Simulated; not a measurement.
# Fe2As2, r2SCAN: a self-consistent calculation at fixed positions

Program: an electronic-structure code (development build), plane waves with its own PAW datasets. The cell is a known structure type with other elements put in, at an estimated volume. It was generated, and needn't be a real material.

## Input

Lengths are in Å, energies in eV and positions fractional. Keys for the starting density, mixing and convergence are left out.

```yaml
crystal:
  lattice:
    - [2.576645, 5.15328999, 2.576645]
    - [2.576645, 0.0, 2.576645]
    - [-2.576645, 0.0, 2.576645]
  atoms:
    - { symbol: Fe, position: [0.0, 0.0, 0.0], spin: 4.0 }
    - { symbol: Fe, position: [0.5, 0.0, 0.5], spin: -4.0 }
    - { symbol: As, position: [0.0, 0.5, 0.5] }
    - { symbol: As, position: [0.5, 0.5, 0.0] }
kpoints:
  mp_grid: { grid: [4, 6, 5], shift: [0.5, 0.0, 0.0] }
magnetization:
  spin_polarized: true
scf:
  occupations: { method: fermi_dirac }
hamiltonian:
  pseudopotentials: { kind: paw }
  xc: r2scan
basis:
  ecutwfc: 500
```

## Result

- Free energy: -18700.1397 eV per cell, -4675.0349 eV per atom (its zero depends on the PAW datasets)
- Energy extrapolated to zero smearing: -18700.0891 eV per cell
- Valence electrons: 62
- k-points at the start of the run: 36
- Spin: collinear
- Total spin moment of the cell: about 0.0 μB

Electrons near each atom are the smooth valence density's integral over a sphere (radii in Å: Fe 1.40, As 1.40). The spheres may overlap, only waves up to 11 Å⁻¹ are summed, and the values aren't ionic charges. The spin moments are the program's own, from other spheres that don't overlap.

| Atom | Electrons | Spin moment, μB |
|---|---|---|
| Fe 1 | 15.35 | 3.12 |
| Fe 2 | 15.35 | -3.12 |
| As 3 | 14.21 | 0.04 |
| As 4 | 14.21 | -0.04 |

Long-wave Fourier components of the smooth valence density, as its integral over the cell times exp(-iG·r), in electrons:

| h k l | d, Å | Re | Im |
|---|---|---|---|
| 0 1 0 | 2.975 | 2.52 | 0.00 |
| 1 0 1 | 2.975 | 2.61 | 0.00 |
| 1 0 -1 | 2.975 | 2.61 | 0.00 |
| 2 1 0 | 2.975 | 2.52 | 0.00 |
| 1 1 1 | 2.577 | 38.6 | 0.00 |
| 1 1 -1 | 2.577 | 38.6 | 0.00 |
| 2 0 0 | 2.577 | 38.5 | 0.00 |
| 0 0 2 | 1.822 | 28.4 | 0.00 |
| 2 2 0 | 1.822 | 28.0 | 0.00 |
| 1 -1 1 | 1.822 | 28.2 | 0.00 |
| 1 -1 -1 | 1.822 | 28.2 | 0.00 |
| 3 1 1 | 1.822 | 28.2 | 0.00 |
| 3 1 -1 | 1.822 | 28.2 | 0.00 |
| 0 1 2 | 1.554 | 2.14 | 0.00 |

This state isn't known to be the ground state.
